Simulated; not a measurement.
# Sn, PBE: a self-consistent calculation at fixed positions

Program: an electronic-structure code (development build), plane waves with its own PAW datasets. The system is an isolated atom, molecule or cluster in a periodic box.

## Input

Lengths are in Å, energies in eV and positions fractional. Keys for the starting density, mixing and convergence are left out.

```yaml
crystal:
  lattice:
    - [8.00904, 0.0, 0.0]
    - [0.0, 8.00904, 0.0]
    - [0.0, 0.0, 8.00904]
  atoms:
    - { symbol: Sn, position: [0.5, 0.5, 0.5], spin: 2.0 }
kpoints:
  mp_grid: { grid: [1, 1, 1], shift: [0.0, 0.0, 0.0] }
magnetization:
  spin_polarized: true
scf:
  occupations: { method: fermi_dirac }
hamiltonian:
  pseudopotentials: { kind: paw }
  xc: pbe
basis:
  ecutwfc: 420
```

## Result

- Free energy: -6021.1684 eV per cell, -6021.1684 eV per atom (its zero depends on the PAW datasets)
- Energy extrapolated to zero smearing: -6021.0729 eV per cell
- Valence electrons: 14
- k-points at the start of the run: 1
- Spin: collinear
- Total spin moment of the cell: about 2.0 μB

Electrons near each atom are the smooth valence density's integral over a sphere (radii in Å: Sn 1.40). The spheres may overlap, only waves up to 11 Å⁻¹ are summed, and the values aren't ionic charges. The spin moments are the program's own, from other spheres that don't overlap.

| Atom | Electrons | Spin moment, μB |
|---|---|---|
| Sn 1 | 11.98 | 1.98 |

Long-wave Fourier components of the smooth valence density, as its integral over the cell times exp(-iG·r), in electrons:

| h k l | d, Å | Re | Im |
|---|---|---|---|
| 0 0 1 | 8.009 | -12.7 | 0.00 |
| 0 1 0 | 8.009 | -12.7 | 0.00 |
| 1 0 0 | 8.009 | -12.7 | 0.00 |
| 0 1 1 | 5.663 | 11.6 | 0.00 |
| 0 1 -1 | 5.663 | 11.6 | 0.00 |
| 1 0 1 | 5.663 | 11.6 | 0.00 |
| 1 0 -1 | 5.663 | 11.6 | 0.00 |
| 1 1 0 | 5.663 | 11.6 | 0.00 |
| 1 -1 0 | 5.663 | 11.6 | 0.00 |
| 1 1 1 | 4.624 | -10.7 | 0.00 |
| 1 1 -1 | 4.624 | -10.7 | 0.00 |
| 1 -1 1 | 4.624 | -10.7 | 0.00 |
| 1 -1 -1 | 4.624 | -10.7 | 0.00 |
| 0 0 2 | 4.005 | 9.93 | 0.00 |

This state isn't known to be the ground state.
